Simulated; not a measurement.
# Li2La2Ba2O8, r2SCAN: a self-consistent calculation at fixed positions

Program: an electronic-structure code (development build), plane waves with its own PAW datasets. The cell is disordered. It was generated, and needn't be a real material.

## Input

Lengths are in Å, energies in eV and positions fractional. Keys for the starting density, mixing and convergence are left out.

```yaml
crystal:
  lattice:
    - [7.868822, 0.487434, -0.34145]
    - [-0.439265, 6.037142, 0.537539]
    - [-1.382091, -0.519763, 5.200179]
  atoms:
    - { symbol: Li, position: [0.201187, 0.803911, 0.523996] }
    - { symbol: Li, position: [0.411409, 0.112219, 0.711751] }
    - { symbol: La, position: [0.873922, 0.717735, 0.090693] }
    - { symbol: La, position: [0.525245, 0.546137, 0.549822] }
    - { symbol: Ba, position: [0.122743, 0.219746, 0.181337] }
    - { symbol: Ba, position: [0.744541, 0.048385, 0.520604] }
    - { symbol: O, position: [0.713068, 0.099966, 0.015611] }
    - { symbol: O, position: [0.811096, 0.354076, 0.861934] }
    - { symbol: O, position: [0.532951, 0.835902, 0.107959] }
    - { symbol: O, position: [0.428879, 0.091886, 0.112524] }
    - { symbol: O, position: [0.155946, 0.466168, 0.603287] }
    - { symbol: O, position: [0.851827, 0.47122, 0.525478] }
    - { symbol: O, position: [0.310458, 0.871482, 0.926516] }
    - { symbol: O, position: [0.561035, 0.335297, 0.145457] }
kpoints:
  mp_grid: { grid: [3, 3, 4], shift: [0.0, 0.5, 0.5] }
magnetization:
  spin_polarized: false
scf:
  occupations: { method: fermi_dirac }
  lower_state_search: "off"
hamiltonian:
  pseudopotentials: { kind: paw }
  xc: r2scan
basis:
  ecutwfc: 500
```

## Result

- Free energy: -29404.9175 eV per cell, -2100.3513 eV per atom (its zero depends on the PAW datasets)
- Energy extrapolated to zero smearing: -29404.7755 eV per cell
- Valence electrons: 96
- k-points at the start of the run: 18
- Spin: not polarised

Electrons near each atom are the smooth valence density's integral over a sphere (radii in Å: Li 1.40, La 1.40, Ba 1.40, O 0.95). The spheres may overlap, only waves up to 11 Å⁻¹ are summed, and the values aren't ionic charges.

| Atom | Electrons |
|---|---|
| Li 1 | 2.88 |
| Li 2 | 2.74 |
| La 3 | 8.17 |
| La 4 | 8.12 |
| Ba 5 | 7.40 |
| Ba 6 | 7.46 |
| O 7 | 5.46 |
| O 8 | 5.50 |
| O 9 | 5.45 |
| O 10 | 5.46 |
| O 11 | 5.43 |
| O 12 | 5.44 |
| O 13 | 5.45 |
| O 14 | 5.44 |

Long-wave Fourier components of the smooth valence density, as its integral over the cell times exp(-iG·r), in electrons:

| h k l | d, Å | Re | Im |
|---|---|---|---|
| 1 0 0 | 7.521 | -9.20 | 12.7 |
| 0 1 0 | 6.076 | 0.00 | -7.50 |
| 0 0 1 | 5.152 | 8.25 | -5.11 |
| 1 0 -1 | 5.016 | -6.65 | -1.60 |
| 1 -1 0 | 4.756 | -12.9 | -2.35 |
| 1 1 0 | 4.697 | -5.06 | -3.73 |
| 0 1 1 | 3.937 | 15.4 | -8.12 |
| 0 1 -1 | 3.922 | 18.1 | 6.15 |
| 1 -1 -1 | 3.892 | -3.42 | 1.46 |
| 1 1 -1 | 3.845 | -8.51 | -9.84 |
| 2 0 0 | 3.760 | -4.60 | 2.21 |
| 1 0 1 | 3.754 | -5.87 | 6.03 |
| 2 0 -1 | 3.600 | 8.33 | 17.9 |
| 2 -1 0 | 3.216 | 0.40 | -0.27 |

This state isn't known to be the ground state.
